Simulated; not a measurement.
# Ir2Ge2Sm, PBE +U: a self-consistent calculation at fixed positions

Program: an electronic-structure code (development build), plane waves with its own PAW datasets. The cell is a known structure type with other elements put in, then strained and with its atoms displaced. It was generated, and needn't be a real material.

## Input

Lengths are in Å, energies in eV and positions fractional. Keys for the starting density, mixing and convergence are left out.

```yaml
crystal:
  lattice:
    - [-0.049527, 3.933728, -0.042559]
    - [4.188027, -0.049527, 0.042391]
    - [2.017, 1.994559, -4.959383]
  atoms:
    - { symbol: Ir, position: [0.706006, 0.264311, 0.501044] }
    - { symbol: Ir, position: [0.244499, 0.792287, 0.476328] }
    - { symbol: Ge, position: [0.379103, 0.378863, 0.257535] }
    - { symbol: Ge, position: [0.598681, 0.575534, 0.757942] }
    - { symbol: Sm, position: [0.974139, 0.059894, 0.9777] }
kpoints:
  mp_grid: { grid: [5, 5, 4], shift: [0.5, 0.0, 0.0] }
magnetization:
  spin_polarized: true
scf:
  occupations: { method: fermi_dirac }
hamiltonian:
  pseudopotentials: { kind: paw }
  xc: pbe
  hubbard:
    projectors: all-electron-ortho-atomic
    sites: [{ species: Ir, l: d, u_eff: 0.87 }]
basis:
  ecutwfc: 420
```

## Result

- Free energy: -40705.2207 eV per cell, -8141.0441 eV per atom (its zero depends on the PAW datasets)
- Energy extrapolated to zero smearing: -40705.1064 eV per cell
- Valence electrons: 78
- k-points at the start of the run: 51
- Spin: collinear
- Total spin moment of the cell: about 5.7 μB

Electrons near each atom are the smooth valence density's integral over a sphere (radii in Å: Ir 1.40, Ge 1.40, Sm 1.40). The spheres may overlap, only waves up to 11 Å⁻¹ are summed, and the values aren't ionic charges. The spin moments are the program's own, from other spheres that don't overlap.

| Atom | Electrons | Spin moment, μB |
|---|---|---|
| Ir 1 | 16.57 | -0.01 |
| Ir 2 | 16.37 | -0.01 |
| Ge 3 | 14.09 | 0.00 |
| Ge 4 | 13.80 | 0.00 |
| Sm 5 | 13.89 | 5.43 |

Long-wave Fourier components of the smooth valence density, as its integral over the cell times exp(-iG·r), in electrons:

| h k l | d, Å | Re | Im |
|---|---|---|---|
| 0 0 1 | 4.958 | -15.2 | -0.23 |
| 0 1 0 | 3.885 | -5.56 | -6.95 |
| 0 1 1 | 3.829 | -2.45 | -3.71 |
| 1 0 1 | 3.682 | -2.74 | 3.04 |
| 1 0 0 | 3.629 | -9.09 | 0.08 |
| 1 -1 0 | 2.901 | 7.83 | -3.47 |
| 1 1 1 | 2.832 | 7.34 | 1.45 |
| 0 1 -1 | 2.620 | 13.9 | -1.07 |
| 0 1 2 | 2.569 | 20.5 | -0.04 |
| 1 0 2 | 2.557 | 20.6 | 2.94 |
| 1 -1 1 | 2.537 | 22.1 | 10.9 |
| 1 0 -1 | 2.504 | 21.2 | 1.72 |
| 0 0 2 | 2.479 | 5.10 | 5.86 |
| 1 -1 -1 | 2.472 | 20.5 | 6.92 |

This state isn't known to be the ground state. An open f shell has many self-consistent states, and a run often ends in a higher one.
